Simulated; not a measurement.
# GdCu5, PBE: a self-consistent calculation at fixed positions

Program: an electronic-structure code (development build), plane waves with its own PAW datasets. The cell is a known structure type with other elements put in, then strained and with its atoms displaced. It was generated, and needn't be a real material.

## Input

Lengths are in Å, energies in eV and positions fractional. Keys for the starting density, mixing and convergence are left out.

```yaml
crystal:
  lattice:
    - [0.017417, 3.56871, 3.582909]
    - [3.577541, 0.014275, 3.586051]
    - [3.572809, 3.567119, 0.019007]
  atoms:
    - { symbol: Gd, position: [0.979903, 0.976587, 0.010326] }
    - { symbol: Cu, position: [0.246841, 0.306872, 0.190464] }
    - { symbol: Cu, position: [0.67192, 0.622476, 0.562701] }
    - { symbol: Cu, position: [0.113204, 0.646711, 0.570792] }
    - { symbol: Cu, position: [0.62434, 0.637872, 0.066862] }
    - { symbol: Cu, position: [0.676355, 0.155081, 0.598104] }
kpoints:
  mp_grid: { grid: [5, 5, 5], shift: [0.0, 0.5, 0.5] }
magnetization:
  spin_polarized: false
scf:
  occupations: { method: fermi_dirac }
  lower_state_search: "off"
hamiltonian:
  pseudopotentials: { kind: paw }
  xc: pbe
basis:
  ecutwfc: 420
```

## Result

- Free energy: -42451.1333 eV per cell, -7075.1889 eV per atom (its zero depends on the PAW datasets)
- Energy extrapolated to zero smearing: -42450.6812 eV per cell
- Valence electrons: 113
- k-points at the start of the run: 63
- Spin: not polarised

Electrons near each atom are the smooth valence density's integral over a sphere (radii in Å: Gd 1.40, Cu 1.40). The spheres may overlap, only waves up to 11 Å⁻¹ are summed, and the values aren't ionic charges.

| Atom | Electrons |
|---|---|
| Gd 1 | 16.00 |
| Cu 2 | 18.37 |
| Cu 3 | 18.81 |
| Cu 4 | 18.73 |
| Cu 5 | 18.74 |
| Cu 6 | 18.75 |

Long-wave Fourier components of the smooth valence density, as its integral over the cell times exp(-iG·r), in electrons:

| h k l | d, Å | Re | Im |
|---|---|---|---|
| 1 1 1 | 4.139 | -8.06 | -3.81 |
| 0 1 0 | 4.117 | -15.8 | 9.94 |
| 1 0 0 | 4.112 | -0.85 | 15.2 |
| 0 0 1 | 4.109 | -9.18 | -0.01 |
| 1 1 0 | 3.575 | -0.05 | 7.08 |
| 0 1 1 | 3.566 | 1.64 | 1.71 |
| 1 0 1 | 3.561 | -15.3 | -7.40 |
| 1 2 1 | 2.533 | 22.5 | 8.58 |
| 2 1 1 | 2.528 | 19.4 | -2.89 |
| 1 1 2 | 2.524 | 22.7 | -2.51 |
| 0 1 -1 | 2.517 | 18.3 | -7.62 |
| 1 0 -1 | 2.517 | 17.9 | -9.42 |
| 1 -1 0 | 2.515 | 21.0 | 0.75 |
| 2 2 1 | 2.162 | 9.13 | -29.8 |

This state isn't known to be the ground state.
